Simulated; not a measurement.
# Br8Ge4, r2SCAN: a self-consistent calculation at fixed positions

Program: an electronic-structure code (development build), plane waves with its own PAW datasets. The cell is a known structure type with other elements put in, then strained and with its atoms displaced. It was generated, and needn't be a real material.

## Input

Lengths are in Å, energies in eV and positions fractional. Keys for the starting density, mixing and convergence are left out.

```yaml
crystal:
  lattice:
    - [7.356968, -0.034218, 0.001164]
    - [-0.040506, 9.026284, -0.049558]
    - [0.000684, -0.024581, 4.561799]
  atoms:
    - { symbol: Br, position: [0.858889, 0.072849, 0.246272] }
    - { symbol: Br, position: [0.14766, 0.920528, 0.765122] }
    - { symbol: Br, position: [0.362623, 0.425624, 0.244664] }
    - { symbol: Br, position: [0.642013, 0.58001, 0.761132] }
    - { symbol: Br, position: [0.48365, 0.835417, 0.260541] }
    - { symbol: Br, position: [0.519052, 0.16554, 0.742361] }
    - { symbol: Br, position: [0.980387, 0.660495, 0.24553] }
    - { symbol: Br, position: [0.022956, 0.342704, 0.755617] }
    - { symbol: Ge, position: [0.269469, 0.090857, 0.259787] }
    - { symbol: Ge, position: [0.740625, 0.907038, 0.738764] }
    - { symbol: Ge, position: [0.76579, 0.412932, 0.250105] }
    - { symbol: Ge, position: [0.233971, 0.585649, 0.748309] }
kpoints:
  mp_grid: { grid: [3, 2, 4], shift: [0.0, 0.5, 0.0] }
magnetization:
  spin_polarized: false
scf:
  occupations: { method: gaussian, width: 0.2891 }
  lower_state_search: "off"
hamiltonian:
  pseudopotentials: { kind: paw }
  xc: r2scan
basis:
  ecutwfc: 500
```

## Result

- Free energy: -39559.3013 eV per cell, -3296.6084 eV per atom (its zero depends on the PAW datasets)
- Energy extrapolated to zero smearing: -39559.3013 eV per cell
- Valence electrons: 112
- k-points at the start of the run: 12
- Spin: not polarised

Electrons near each atom are the smooth valence density's integral over a sphere (radii in Å: Br 1.40, Ge 1.40). The spheres may overlap, only waves up to 11 Å⁻¹ are summed, and the values aren't ionic charges.

| Atom | Electrons |
|---|---|
| Br 1 | 6.06 |
| Br 2 | 6.06 |
| Br 3 | 6.07 |
| Br 4 | 6.07 |
| Br 5 | 6.07 |
| Br 6 | 6.06 |
| Br 7 | 6.08 |
| Br 8 | 6.09 |
| Ge 9 | 12.26 |
| Ge 10 | 12.26 |
| Ge 11 | 12.29 |
| Ge 12 | 12.31 |

Long-wave Fourier components of the smooth valence density, as its integral over the cell times exp(-iG·r), in electrons:

| h k l | d, Å | Re | Im |
|---|---|---|---|
| 0 1 0 | 9.026 | -0.85 | 0.54 |
| 1 0 0 | 7.357 | -0.09 | 0.00 |
| 1 -1 0 | 5.728 | -2.33 | -0.39 |
| 1 1 0 | 5.677 | -4.01 | 0.56 |
| 0 0 1 | 4.562 | -0.82 | -0.03 |
| 0 2 0 | 4.513 | 22.1 | 0.35 |
| 0 1 -1 | 4.089 | 15.1 | 0.28 |
| 0 1 1 | 4.053 | -17.9 | -0.22 |
| 1 0 1 | 3.877 | 1.26 | 0.51 |
| 1 0 -1 | 3.876 | 0.48 | -0.74 |
| 1 -2 0 | 3.862 | 26.8 | -1.06 |
| 1 2 0 | 3.831 | -25.3 | 0.27 |
| 2 0 0 | 3.678 | -29.4 | 1.11 |
| 1 -1 1 | 3.581 | -25.3 | -0.07 |

This state isn't known to be the ground state.
